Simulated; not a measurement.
# Fe8P8, r2SCAN: a self-consistent calculation at fixed positions

Program: an electronic-structure code (development build), plane waves with its own PAW datasets. The cell is a known structure type with other elements put in, then strained and with its atoms displaced. It was generated, and needn't be a real material.

## Input

Lengths are in Å, energies in eV and positions fractional. Keys for the starting density, mixing and convergence are left out.

```yaml
crystal:
  lattice:
    - [5.021005, -0.060638, 0.034303]
    - [-0.058315, 5.068595, 0.04354]
    - [0.059569, 0.078623, 9.05439]
  atoms:
    - { symbol: Fe, position: [0.400436, 0.907197, 0.037174] }
    - { symbol: Fe, position: [0.089359, 0.077316, 0.532699] }
    - { symbol: Fe, position: [0.902978, 0.58167, 0.961064] }
    - { symbol: Fe, position: [0.603505, 0.414416, 0.469597] }
    - { symbol: Fe, position: [0.144006, 0.648491, 0.336887] }
    - { symbol: Fe, position: [0.357636, 0.323935, 0.836176] }
    - { symbol: Fe, position: [0.649887, 0.851858, 0.670984] }
    - { symbol: Fe, position: [0.851745, 0.150004, 0.171571] }
    - { symbol: P, position: [0.312307, 0.158287, 0.277517] }
    - { symbol: P, position: [0.192871, 0.843233, 0.787446] }
    - { symbol: P, position: [0.812923, 0.351372, 0.719321] }
    - { symbol: P, position: [0.682138, 0.653614, 0.214538] }
    - { symbol: P, position: [0.422758, 0.414644, 0.136176] }
    - { symbol: P, position: [0.061493, 0.581886, 0.637389] }
    - { symbol: P, position: [0.940402, 0.076108, 0.851213] }
    - { symbol: P, position: [0.57105, 0.928798, 0.370241] }
kpoints:
  mp_grid: { grid: [4, 4, 2], shift: [0.0, 0.5, 0.5] }
magnetization:
  spin_polarized: false
scf:
  occupations: { method: fermi_dirac, width: 0.0105 }
  lower_state_search: "off"
hamiltonian:
  pseudopotentials: { kind: paw }
  xc: r2scan
basis:
  ecutwfc: 500
```

## Result

- Free energy: -41934.6935 eV per cell, -2620.9183 eV per atom (its zero depends on the PAW datasets)
- Energy extrapolated to zero smearing: -41934.6874 eV per cell
- Valence electrons: 168
- k-points at the start of the run: 16
- Spin: not polarised

Electrons near each atom are the smooth valence density's integral over a sphere (radii in Å: Fe 1.40, P 1.39). The spheres may overlap, only waves up to 11 Å⁻¹ are summed, and the values aren't ionic charges.

| Atom | Electrons |
|---|---|
| Fe 1 | 15.42 |
| Fe 2 | 15.37 |
| Fe 3 | 15.42 |
| Fe 4 | 15.38 |
| Fe 5 | 15.37 |
| Fe 6 | 15.45 |
| Fe 7 | 15.48 |
| Fe 8 | 15.41 |
| P 9 | 5.65 |
| P 10 | 5.66 |
| P 11 | 5.77 |
| P 12 | 5.44 |
| P 13 | 5.59 |
| P 14 | 5.51 |
| P 15 | 5.64 |
| P 16 | 5.26 |

Long-wave Fourier components of the smooth valence density, as its integral over the cell times exp(-iG·r), in electrons:

| h k l | d, Å | Re | Im |
|---|---|---|---|
| 0 0 1 | 9.053 | -0.35 | 0.74 |
| 0 1 0 | 5.067 | 1.82 | -0.63 |
| 1 0 0 | 5.020 | 0.91 | 1.23 |
| 0 0 2 | 4.526 | 8.10 | 1.15 |
| 0 1 1 | 4.455 | 0.21 | 3.76 |
| 1 0 1 | 4.416 | -2.75 | -7.42 |
| 0 1 -1 | 4.389 | -0.12 | 1.71 |
| 1 0 -1 | 4.365 | -0.73 | 4.04 |
| 1 -1 0 | 3.609 | -0.99 | -5.23 |
| 1 1 0 | 3.524 | -0.38 | -3.08 |
| 0 1 2 | 3.405 | -1.09 | -30.2 |
| 1 0 2 | 3.385 | 21.3 | 0.16 |
| 1 -1 -1 | 3.356 | -21.9 | -22.8 |
| 1 -1 1 | 3.349 | -16.6 | 21.8 |

This state isn't known to be the ground state.
